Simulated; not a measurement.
# BeK4Li2, r2SCAN: a self-consistent calculation at fixed positions

Program: an electronic-structure code (development build), plane waves with its own PAW datasets. The cell is a known structure type with other elements put in, at an estimated volume. It was generated, and needn't be a real material.

## Input

Lengths are in Å, energies in eV and positions fractional. Keys for the starting density, mixing and convergence are left out.

```yaml
crystal:
  lattice:
    - [2.76421, 4.787752, 0.0]
    - [-2.76421, 4.787752, 0.0]
    - [0.0, -3.191832, 8.369464]
  atoms:
    - { symbol: Be, position: [0.0, 0.0, 0.0] }
    - { symbol: K, position: [0.37615, 0.37615, 0.12845] }
    - { symbol: K, position: [0.62385, 0.62385, 0.87155] }
    - { symbol: Li, position: [0.07985, 0.07985, 0.23955] }
    - { symbol: Li, position: [0.92015, 0.92015, 0.76045] }
    - { symbol: K, position: [0.20833, 0.20833, 0.62499] }
    - { symbol: K, position: [0.79167, 0.79167, 0.37501] }
kpoints:
  mp_grid: { grid: [4, 4, 2], shift: [0.0, 0.0, 0.5] }
magnetization:
  spin_polarized: false
scf:
  occupations: { method: fermi_dirac }
  lower_state_search: "off"
hamiltonian:
  pseudopotentials: { kind: paw }
  xc: r2scan
basis:
  ecutwfc: 500
```

## Result

- Free energy: -6668.8087 eV per cell, -952.6870 eV per atom (its zero depends on the PAW datasets)
- Energy extrapolated to zero smearing: -6668.7170 eV per cell
- Valence electrons: 44
- k-points at the start of the run: 10
- Spin: not polarised

Electrons near each atom are the smooth valence density's integral over a sphere (radii in Å: Be 1.31, K 1.40, Li 1.40). The spheres may overlap, only waves up to 11 Å⁻¹ are summed, and the values aren't ionic charges.

| Atom | Electrons |
|---|---|
| Be 1 | 1.55 |
| K 2 | 7.87 |
| K 3 | 7.87 |
| Li 4 | 2.74 |
| Li 5 | 2.74 |
| K 6 | 7.85 |
| K 7 | 7.85 |

Long-wave Fourier components of the smooth valence density, as its integral over the cell times exp(-iG·r), in electrons:

| h k l | d, Å | Re | Im |
|---|---|---|---|
| 0 0 1 | 8.370 | 2.01 | 0.00 |
| 1 0 0 | 4.703 | -0.81 | 0.00 |
| 0 1 0 | 4.703 | -0.81 | 0.00 |
| 1 1 -1 | 4.703 | -0.79 | 0.00 |
| 1 0 -1 | 4.473 | -7.41 | 0.00 |
| 0 1 -1 | 4.473 | -7.41 | 0.00 |
| 1 1 0 | 4.473 | -7.43 | 0.00 |
| 0 0 2 | 4.185 | -3.63 | 0.00 |
| 1 0 1 | 3.807 | -6.74 | 0.00 |
| 0 1 1 | 3.807 | -6.74 | 0.00 |
| 1 1 -2 | 3.807 | -6.75 | 0.00 |
| 1 0 -2 | 3.465 | 16.7 | 0.00 |
| 0 1 -2 | 3.465 | 16.7 | 0.00 |
| 1 1 1 | 3.465 | 16.7 | 0.00 |

This state isn't known to be the ground state.
